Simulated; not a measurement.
# DyB4C4, PBEsol: a self-consistent calculation at fixed positions

Program: an electronic-structure code (development build), plane waves with its own PAW datasets. The cell is a crystal's, with a point defect. It was generated, and needn't be a real material.

## Input

Lengths are in Å, energies in eV and positions fractional. Keys for the starting density, mixing and convergence are left out.

```yaml
crystal:
  lattice:
    - [5.395636, 0.15137, -0.020913]
    - [0.15137, 5.358211, -0.049245]
    - [-0.013921, -0.032782, 3.543121]
  atoms:
    - { symbol: Dy, position: [0.997466, 0.002459, 0.993885] }
    - { symbol: B, position: [0.367516, 0.861562, 0.501319] }
    - { symbol: B, position: [0.140313, 0.366378, 0.504685] }
    - { symbol: B, position: [0.63748, 0.147172, 0.503324] }
    - { symbol: B, position: [0.859469, 0.632966, 0.497841] }
    - { symbol: C, position: [0.172189, 0.657736, 0.499236] }
    - { symbol: C, position: [0.340358, 0.16557, 0.505239] }
    - { symbol: C, position: [0.835724, 0.333756, 0.497882] }
    - { symbol: C, position: [0.665647, 0.840739, 0.504637] }
kpoints:
  mp_grid: { grid: [4, 4, 5], shift: [0.0, 0.0, 0.5] }
magnetization:
  spin_polarized: false
scf:
  occupations: { method: fermi_dirac }
  lower_state_search: "off"
hamiltonian:
  pseudopotentials: { kind: paw }
  xc: pbesol
basis:
  ecutwfc: 420
```

## Result

- Free energy: -12089.3061 eV per cell, -1343.2562 eV per atom (its zero depends on the PAW datasets)
- Energy extrapolated to zero smearing: -12088.9325 eV per cell
- Valence electrons: 48
- k-points at the start of the run: 42
- Spin: not polarised

Electrons near each atom are the smooth valence density's integral over a sphere (radii in Å: Dy 1.40, B 1.15, C 1.06). The spheres may overlap, only waves up to 11 Å⁻¹ are summed, and the values aren't ionic charges.

| Atom | Electrons |
|---|---|
| Dy 1 | 17.96 |
| B 2 | 3.56 |
| B 3 | 3.73 |
| B 4 | 3.66 |
| B 5 | 3.61 |
| C 6 | 4.09 |
| C 7 | 4.21 |
| C 8 | 4.17 |
| C 9 | 4.21 |

Long-wave Fourier components of the smooth valence density, as its integral over the cell times exp(-iG·r), in electrons:

| h k l | d, Å | Re | Im |
|---|---|---|---|
| 1 0 0 | 5.389 | 16.4 | 0.31 |
| 0 1 0 | 5.351 | 16.5 | -0.52 |
| 1 1 0 | 3.909 | 8.82 | 0.20 |
| 1 -1 0 | 3.695 | 8.47 | 0.72 |
| 0 0 1 | 3.543 | -3.83 | 0.75 |
| 0 1 -1 | 2.979 | 12.6 | -0.61 |
| 1 0 -1 | 2.970 | 12.7 | -0.20 |
| 1 0 1 | 2.951 | 12.7 | 0.54 |
| 0 1 1 | 2.930 | 12.5 | 0.59 |
| 2 0 0 | 2.695 | 6.76 | 0.56 |
| 0 2 0 | 2.676 | 7.04 | -0.34 |
| 1 1 -1 | 2.649 | 15.4 | -0.42 |
| 1 1 1 | 2.601 | 15.1 | 0.15 |
| 1 -1 1 | 2.567 | 15.0 | 0.65 |

This state isn't known to be the ground state.
